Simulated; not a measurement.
# Cr3In12, RPBE: a self-consistent calculation at fixed positions

Program: an electronic-structure code (development build), plane waves with its own PAW datasets. The cell is a known structure type with other elements put in, at an estimated volume. It was generated, and needn't be a real material.

## Input

Lengths are in Å, energies in eV and positions fractional. Keys for the starting density, mixing and convergence are left out.

```yaml
crystal:
  lattice:
    - [6.032244, 0.0, 0.0]
    - [3.016122, -10.183374, 0.0]
    - [1.074667, 0.0, -5.880227]
  atoms:
    - { symbol: Cr, position: [0.28855, 0.2735, 0.1911] }
    - { symbol: Cr, position: [0.56205, 0.7265, 0.1911] }
    - { symbol: In, position: [0.2655, 0.0, 0.0048] }
    - { symbol: Cr, position: [0.7728, 0.0, 0.8505] }
    - { symbol: In, position: [0.6177, 0.0, 0.3647] }
    - { symbol: In, position: [0.8149, 0.2366, 0.0771] }
    - { symbol: In, position: [0.0515, 0.7634, 0.0771] }
    - { symbol: In, position: [0.4526, 0.2454, 0.6757] }
    - { symbol: In, position: [0.698, 0.7546, 0.6757] }
    - { symbol: In, position: [0.0236, 0.153, 0.5442] }
    - { symbol: In, position: [0.1766, 0.847, 0.5442] }
    - { symbol: In, position: [0.8379, 0.4672, 0.4379] }
    - { symbol: In, position: [0.3051, 0.5328, 0.4379] }
    - { symbol: In, position: [0.9929, 0.4924, 0.924] }
    - { symbol: In, position: [0.4853, 0.5076, 0.924] }
kpoints:
  mp_grid: { grid: [3, 2, 3], shift: [0.5, 0.0, 0.0] }
magnetization:
  spin_polarized: false
scf:
  occupations: { method: fermi_dirac, width: 0.0717 }
  lower_state_search: "off"
hamiltonian:
  pseudopotentials: { kind: paw }
  xc: rpbe
basis:
  ecutwfc: 420
```

## Result

- Free energy: -77416.4779 eV per cell, -5161.0985 eV per atom (its zero depends on the PAW datasets)
- Energy extrapolated to zero smearing: -77416.3794 eV per cell
- Valence electrons: 198
- k-points at the start of the run: 10
- Spin: not polarised

Electrons near each atom are the smooth valence density's integral over a sphere (radii in Å: Cr 1.40, In 1.40). The spheres may overlap, only waves up to 11 Å⁻¹ are summed, and the values aren't ionic charges.

| Atom | Electrons |
|---|---|
| Cr 1 | 12.88 |
| Cr 2 | 12.88 |
| In 3 | 11.35 |
| Cr 4 | 12.95 |
| In 5 | 11.36 |
| In 6 | 11.39 |
| In 7 | 11.38 |
| In 8 | 11.37 |
| In 9 | 11.37 |
| In 10 | 11.42 |
| In 11 | 11.42 |
| In 12 | 11.39 |
| In 13 | 11.39 |
| In 14 | 11.43 |
| In 15 | 11.43 |

Long-wave Fourier components of the smooth valence density, as its integral over the cell times exp(-iG·r), in electrons:

| h k l | d, Å | Re | Im |
|---|---|---|---|
| 0 1 0 | 10.183 | 2.33 | 0.00 |
| 0 0 1 | 5.880 | 7.71 | -4.60 |
| 1 0 0 | 5.697 | -3.35 | 2.25 |
| 1 1 0 | 5.697 | -3.35 | 2.25 |
| 0 1 1 | 5.092 | -0.48 | 6.03 |
| 0 1 -1 | 5.092 | -0.48 | -6.03 |
| 0 2 0 | 5.092 | 1.26 | 0.00 |
| 1 0 1 | 4.498 | -9.00 | 7.78 |
| 1 1 1 | 4.498 | -8.99 | 7.78 |
| 1 2 0 | 4.468 | 8.14 | 8.57 |
| 1 -1 0 | 4.468 | 8.14 | 8.57 |
| 0 2 1 | 3.849 | 1.01 | 13.3 |
| 0 2 -1 | 3.849 | 1.01 | -13.3 |
| 1 2 1 | 3.815 | 6.06 | 2.94 |

This state isn't known to be the ground state.
